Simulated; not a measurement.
# Ir4As11, r2SCAN: a self-consistent calculation at fixed positions

Program: an electronic-structure code (development build), plane waves with its own PAW datasets. The cell is a crystal's, with a point defect. It was generated, and needn't be a real material.

## Input

Lengths are in Å, energies in eV and positions fractional. Keys for the starting density, mixing and convergence are left out.

```yaml
crystal:
  lattice:
    - [-4.082811, 3.995055, 3.856242]
    - [4.114888, -4.26187, 4.155135]
    - [4.094535, 4.273594, -4.123058]
  atoms:
    - { symbol: Ir, position: [0.523542, 0.519722, 0.504634] }
    - { symbol: Ir, position: [0.010721, 0.975704, 0.509105] }
    - { symbol: Ir, position: [0.538418, 0.99227, 0.030363] }
    - { symbol: Ir, position: [0.006962, 0.478253, 0.985279] }
    - { symbol: As, position: [0.517262, 0.142495, 0.377841] }
    - { symbol: As, position: [0.78572, 0.129615, 0.639257] }
    - { symbol: As, position: [0.523054, 0.879152, 0.670461] }
    - { symbol: As, position: [0.179107, 0.822922, 0.33796] }
    - { symbol: As, position: [0.341313, 0.489948, 0.16063] }
    - { symbol: As, position: [0.701665, 0.865378, 0.206134] }
    - { symbol: As, position: [0.607534, 0.494172, 0.865646] }
    - { symbol: As, position: [0.363486, 0.168801, 0.813833] }
    - { symbol: As, position: [0.148499, 0.362441, 0.517351] }
    - { symbol: As, position: [0.160392, 0.624629, 0.828804] }
    - { symbol: As, position: [0.828128, 0.357661, 0.154923] }
kpoints:
  mp_grid: { grid: [3, 3, 3], shift: [0.0, 0.5, 0.0] }
magnetization:
  spin_polarized: false
scf:
  occupations: { method: cold, width: 0.1155 }
  lower_state_search: "off"
hamiltonian:
  pseudopotentials: { kind: paw }
  xc: r2scan
basis:
  ecutwfc: 500
```

## Result

- Free energy: -101298.6131 eV per cell, -6753.2409 eV per atom (its zero depends on the PAW datasets)
- Energy extrapolated to zero smearing: -101298.6127 eV per cell
- Valence electrons: 233
- k-points at the start of the run: 14
- Spin: not polarised

Electrons near each atom are the smooth valence density's integral over a sphere (radii in Å: Ir 1.40, As 1.40). The spheres may overlap, only waves up to 11 Å⁻¹ are summed, and the values aren't ionic charges.

| Atom | Electrons |
|---|---|
| Ir 1 | 16.20 |
| Ir 2 | 16.83 |
| Ir 3 | 16.80 |
| Ir 4 | 17.20 |
| As 5 | 14.52 |
| As 6 | 14.94 |
| As 7 | 14.65 |
| As 8 | 14.66 |
| As 9 | 14.56 |
| As 10 | 15.14 |
| As 11 | 14.42 |
| As 12 | 14.83 |
| As 13 | 14.25 |
| As 14 | 14.87 |
| As 15 | 14.67 |

Long-wave Fourier components of the smooth valence density, as its integral over the cell times exp(-iG·r), in electrons:

| h k l | d, Å | Re | Im |
|---|---|---|---|
| 0 1 -1 | 5.942 | -37.6 | 6.28 |
| 0 0 1 | 5.830 | -6.41 | 1.42 |
| 1 -1 0 | 5.812 | -26.2 | 19.1 |
| 0 1 0 | 5.752 | -4.61 | -10.2 |
| 1 0 -1 | 5.706 | -11.1 | 12.9 |
| 1 0 0 | 5.565 | -25.7 | -2.04 |
| 1 -1 1 | 4.128 | -33.9 | -2.85 |
| 1 -1 -1 | 4.105 | -33.0 | -5.10 |
| 1 1 -1 | 3.999 | -40.9 | 2.38 |
| 1 -2 1 | 3.427 | -5.93 | 13.7 |
| 0 1 -2 | 3.425 | -5.92 | -4.98 |
| 1 -2 0 | 3.383 | -5.39 | -7.79 |
| 0 2 -1 | 3.377 | -18.9 | -4.81 |
| 1 0 -2 | 3.372 | -15.0 | -0.27 |

This state isn't known to be the ground state.
